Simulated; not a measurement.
# RuRb2F6, r2SCAN +U: a self-consistent calculation at fixed positions

Program: an electronic-structure code (development build), plane waves with its own PAW datasets. The cell is a known structure type with other elements put in, at an estimated volume. It was generated, and needn't be a real material.

## Input

Lengths are in Å, energies in eV and positions fractional. Keys for the starting density, mixing and convergence are left out.

```yaml
crystal:
  lattice:
    - [0.0, 4.30762985, 4.30762985]
    - [4.30762985, 0.0, 4.30762985]
    - [4.30762985, 4.30762985, 0.0]
  symmetry: { detect: false, time_reversal: true }
  atoms:
    - { symbol: Ru, position: [0.0, 0.0, 0.0], spin: 4.0 }
    - { symbol: Rb, position: [0.25, 0.25, 0.25] }
    - { symbol: Rb, position: [0.75, 0.75, 0.75] }
    - { symbol: F, position: [0.772698704, 0.227301296, 0.227301296] }
    - { symbol: F, position: [0.227301296, 0.772698704, 0.772698704] }
    - { symbol: F, position: [0.227301296, 0.772698704, 0.227301296] }
    - { symbol: F, position: [0.772698704, 0.227301296, 0.772698704] }
    - { symbol: F, position: [0.227301296, 0.227301296, 0.772698704] }
    - { symbol: F, position: [0.772698704, 0.772698704, 0.227301296] }
kpoints:
  mp_grid: { grid: [4, 4, 4], shift: [0.0, 0.0, 0.0] }
magnetization:
  spin_polarized: true
scf:
  occupations: { method: fermi_dirac, width: 0.0652 }
hamiltonian:
  pseudopotentials: { kind: paw }
  xc: r2scan
  hubbard:
    projectors: all-electron-ortho-atomic
    sites: [{ species: Ru, l: d, u_eff: 1.52 }]
basis:
  ecutwfc: 500
```

## Result

- Free energy: -17310.0312 eV per cell, -1923.3368 eV per atom (its zero depends on the PAW datasets)
- Energy extrapolated to zero smearing: -17310.0312 eV per cell
- Valence electrons: 76
- k-points at the start of the run: 36
- Spin: collinear
- Total spin moment of the cell: about 2.0 μB

Electrons near each atom are the smooth valence density's integral over a sphere (radii in Å: Ru 1.40, Rb 1.40, F 0.96). The spheres may overlap, only waves up to 11 Å⁻¹ are summed, and the values aren't ionic charges. The spin moments are the program's own, from other spheres that don't overlap.

| Atom | Electrons | Spin moment, μB |
|---|---|---|
| Ru 1 | 15.48 | 1.24 |
| Rb 2 | 7.45 | 0.00 |
| Rb 3 | 7.45 | 0.00 |
| F 4 | 6.71 | 0.06 |
| F 5 | 6.71 | 0.06 |
| F 6 | 6.72 | 0.03 |
| F 7 | 6.72 | 0.03 |
| F 8 | 6.71 | 0.06 |
| F 9 | 6.71 | 0.06 |

Eigenvalues of the Hubbard occupation matrices (spin up; spin down):

- Ru 1 4d: 0.39 0.39 0.99 0.99 0.99; 0.21 0.22 0.34 0.36 0.99

Long-wave Fourier components of the smooth valence density, as its integral over the cell times exp(-iG·r), in electrons:

| h k l | d, Å | Re | Im |
|---|---|---|---|
| 0 0 1 | 4.974 | 18.1 | 0.00 |
| 0 1 0 | 4.974 | 18.1 | 0.00 |
| 1 0 0 | 4.974 | 18.1 | 0.00 |
| 1 1 1 | 4.974 | 18.1 | 0.00 |
| 0 1 1 | 4.308 | 13.2 | 0.00 |
| 1 0 1 | 4.308 | 13.1 | 0.00 |
| 1 1 0 | 4.308 | 13.2 | 0.00 |
| 0 1 -1 | 3.046 | 7.79 | 0.00 |
| 1 0 -1 | 3.046 | 7.94 | 0.00 |
| 1 1 2 | 3.046 | 7.79 | 0.00 |
| 1 2 1 | 3.046 | 7.75 | 0.00 |
| 1 -1 0 | 3.046 | 7.79 | 0.00 |
| 2 1 1 | 3.046 | 7.79 | 0.00 |
| 0 1 2 | 2.598 | 6.91 | 0.00 |

This state isn't known to be the ground state.
